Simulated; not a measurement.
# Be2O2, PBE: a self-consistent calculation at fixed positions

Program: an electronic-structure code (development build), plane waves with its own PAW datasets. The cell matches entry 9016524 of the Crystallography Open Database, at 0.975 times its volume per atom.

## Input

Lengths are in Å, energies in eV and positions fractional. Keys for the starting density, mixing and convergence are left out.

```yaml
crystal:
  lattice:
    - [2.665809, 0.0, 0.0]
    - [-1.332904, 2.308662, 0.0]
    - [0.0, 0.0, 4.324911]
  atoms:
    - { symbol: Be, position: [0.33333, 0.66667, 0.0] }
    - { symbol: Be, position: [0.66666, 0.33333, 0.5] }
    - { symbol: O, position: [0.33333, 0.66667, 0.379] }
    - { symbol: O, position: [0.66666, 0.33333, 0.879] }
kpoints:
  mp_grid: { grid: [8, 8, 4], shift: [0.0, 0.0, 0.5] }
magnetization:
  spin_polarized: false
scf:
  occupations: { method: fermi_dirac, width: 0.0409 }
  lower_state_search: "off"
hamiltonian:
  pseudopotentials: { kind: paw }
  xc: pbe
basis:
  ecutwfc: 420
```

## Result

- Free energy: -1326.3560 eV per cell, -331.5890 eV per atom (its zero depends on the PAW datasets)
- Energy extrapolated to zero smearing: -1326.3560 eV per cell
- Valence electrons: 16
- k-points at the start of the run: 20
- Spin: not polarised

Electrons near each atom are the smooth valence density's integral over a sphere (radii in Å: Be 1.31, O 0.95). The spheres may overlap, only waves up to 11 Å⁻¹ are summed, and the values aren't ionic charges.

| Atom | Electrons |
|---|---|
| Be 1 | 4.71 |
| Be 2 | 4.71 |
| O 3 | 5.97 |
| O 4 | 5.97 |

Long-wave Fourier components of the smooth valence density, as its integral over the cell times exp(-iG·r), in electrons:

| h k l | d, Å | Re | Im |
|---|---|---|---|
| 0 1 0 | 2.309 | -3.95 | 0.00 |
| 1 0 0 | 2.309 | -3.95 | 0.00 |
| 1 -1 0 | 2.309 | -3.95 | 0.00 |
| 0 0 2 | 2.163 | 0.71 | 6.88 |
| 0 1 1 | 2.037 | 3.80 | -3.77 |
| 0 1 -1 | 2.037 | -3.80 | -3.77 |
| 1 0 1 | 2.037 | -3.80 | 3.77 |
| 1 0 -1 | 2.037 | 3.80 | 3.77 |
| 1 -1 1 | 2.037 | 3.80 | -3.77 |
| 1 -1 -1 | 2.037 | -3.80 | -3.77 |
| 0 1 2 | 1.578 | -0.10 | -2.03 |
| 0 1 -2 | 1.578 | -0.10 | 2.03 |
| 1 -1 2 | 1.578 | -0.10 | -2.03 |
| 1 -1 -2 | 1.578 | -0.10 | 2.03 |

This state isn't known to be the ground state.
